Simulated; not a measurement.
# Pt4Cl4, r2SCAN: a self-consistent calculation at fixed positions

Program: an electronic-structure code (development build), plane waves with its own PAW datasets. The cell is a known structure type with other elements put in, at an estimated volume. It was generated, and needn't be a real material.

## Input

Lengths are in Å, energies in eV and positions fractional. Keys for the starting density, mixing and convergence are left out.

```yaml
crystal:
  lattice:
    - [-12.623758, 0.0, 0.0]
    - [0.0, -3.02561, 2.381816]
    - [0.0, 3.02561, 2.381816]
  atoms:
    - { symbol: Pt, position: [0.83361, 0.9389, 0.0611] }
    - { symbol: Pt, position: [0.16639, 0.0611, 0.9389] }
    - { symbol: Pt, position: [0.66639, 0.4389, 0.5611] }
    - { symbol: Pt, position: [0.33361, 0.5611, 0.4389] }
    - { symbol: Cl, position: [0.94816, 0.1849, 0.4403] }
    - { symbol: Cl, position: [0.05184, 0.4403, 0.1849] }
    - { symbol: Cl, position: [0.55184, 0.6849, 0.9403] }
    - { symbol: Cl, position: [0.44816, 0.9403, 0.6849] }
kpoints:
  mp_grid: { grid: [2, 5, 5], shift: [0.5, 0.5, 0.5] }
magnetization:
  spin_polarized: false
scf:
  occupations: { method: fermi_dirac }
  lower_state_search: "off"
hamiltonian:
  pseudopotentials: { kind: paw }
  xc: r2scan
basis:
  ecutwfc: 500
```

## Result

- Free energy: -54472.0165 eV per cell, -6809.0021 eV per atom (its zero depends on the PAW datasets)
- Energy extrapolated to zero smearing: -54472.0008 eV per cell
- Valence electrons: 100
- k-points at the start of the run: 9
- Spin: not polarised

Electrons near each atom are the smooth valence density's integral over a sphere (radii in Å: Pt 1.40, Cl 1.28). The spheres may overlap, only waves up to 11 Å⁻¹ are summed, and the values aren't ionic charges.

| Atom | Electrons |
|---|---|
| Pt 1 | 16.88 |
| Pt 2 | 16.88 |
| Pt 3 | 16.88 |
| Pt 4 | 16.88 |
| Cl 5 | 6.56 |
| Cl 6 | 6.56 |
| Cl 7 | 6.56 |
| Cl 8 | 6.56 |

Long-wave Fourier components of the smooth valence density, as its integral over the cell times exp(-iG·r), in electrons:

| h k l | d, Å | Re | Im |
|---|---|---|---|
| 2 0 0 | 6.312 | -13.0 | 0.00 |
| 1 0 1 | 3.589 | 19.1 | -10.2 |
| 1 0 -1 | 3.589 | 19.1 | 10.2 |
| 1 1 0 | 3.589 | 19.1 | -10.2 |
| 1 -1 0 | 3.589 | 19.1 | 10.2 |
| 2 0 1 | 3.220 | 12.6 | -5.88 |
| 2 0 -1 | 3.220 | -12.6 | -5.88 |
| 2 1 0 | 3.220 | -12.6 | 5.88 |
| 2 -1 0 | 3.220 | 12.6 | 5.88 |
| 4 0 0 | 3.156 | -19.4 | 0.00 |
| 0 1 -1 | 3.026 | 30.7 | 0.00 |
| 1 1 -1 | 2.942 | -29.8 | 0.00 |
| 1 -1 1 | 2.942 | 29.8 | 0.00 |
| 3 0 1 | 2.797 | -39.4 | -4.00 |

This state isn't known to be the ground state.
